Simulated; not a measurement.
# Se3In2Ni, r2SCAN: a self-consistent calculation at fixed positions

Program: an electronic-structure code (development build), plane waves with its own PAW datasets. The cell is a crystal's, with a point defect. It was generated, and needn't be a real material.

## Input

Lengths are in Å, energies in eV and positions fractional. Keys for the starting density, mixing and convergence are left out.

```yaml
crystal:
  lattice:
    - [0.022919, 5.589848, -0.098486]
    - [5.871818, 0.022919, 0.156476]
    - [2.790919, 2.904853, -5.594463]
  atoms:
    - { symbol: Se, position: [0.373802, 0.385985, 0.723654] }
    - { symbol: Se, position: [0.598096, 0.089958, 0.234378] }
    - { symbol: Se, position: [0.937478, 0.868855, 0.742128] }
    - { symbol: In, position: [0.698665, 0.285302, 0.532068] }
    - { symbol: Ni, position: [0.950239, 0.998217, 0.98988] }
    - { symbol: In, position: [0.478503, 0.499925, 0.037983] }
kpoints:
  mp_grid: { grid: [4, 4, 3], shift: [0.0, 0.0, 0.5] }
magnetization:
  spin_polarized: false
scf:
  occupations: { method: fermi_dirac, width: 0.0943 }
  lower_state_search: "off"
hamiltonian:
  pseudopotentials: { kind: paw }
  xc: r2scan
total_charge: 1
basis:
  ecutwfc: 500
```

## Result

- Free energy: -33506.0561 eV per cell, -5584.3427 eV per atom (its zero depends on the PAW datasets)
- Energy extrapolated to zero smearing: -33505.9748 eV per cell
- Valence electrons: 91
- k-points at the start of the run: 26
- Spin: not polarised

Electrons near each atom are the smooth valence density's integral over a sphere (radii in Å: Se 1.40, In 1.40, Ni 1.38). The spheres may overlap, only waves up to 11 Å⁻¹ are summed, and the values aren't ionic charges.

| Atom | Electrons |
|---|---|
| Se 1 | 15.56 |
| Se 2 | 15.02 |
| Se 3 | 14.97 |
| In 4 | 11.83 |
| Ni 5 | 17.60 |
| In 6 | 11.26 |

Long-wave Fourier components of the smooth valence density, as its integral over the cell times exp(-iG·r), in electrons:

| h k l | d, Å | Re | Im |
|---|---|---|---|
| 0 0 1 | 5.615 | 14.6 | 14.7 |
| 0 1 0 | 5.319 | 14.2 | -16.5 |
| 0 1 1 | 5.086 | 4.15 | 0.70 |
| 1 0 1 | 5.074 | 18.2 | 13.3 |
| 1 0 0 | 4.933 | -6.31 | 16.6 |
| 1 1 1 | 4.065 | 0.36 | 14.2 |
| 1 -1 0 | 4.026 | 27.3 | -2.68 |
| 1 -1 1 | 3.374 | 30.1 | 40.8 |
| 1 1 0 | 3.312 | 29.9 | 39.5 |
| 1 1 2 | 3.274 | 34.4 | -30.5 |
| 0 1 -1 | 3.236 | 15.4 | 15.9 |
| 1 -1 -1 | 3.179 | 18.7 | -21.0 |
| 1 0 2 | 3.162 | 11.1 | 16.7 |
| 0 1 2 | 3.080 | -9.25 | 4.23 |

This state isn't known to be the ground state.
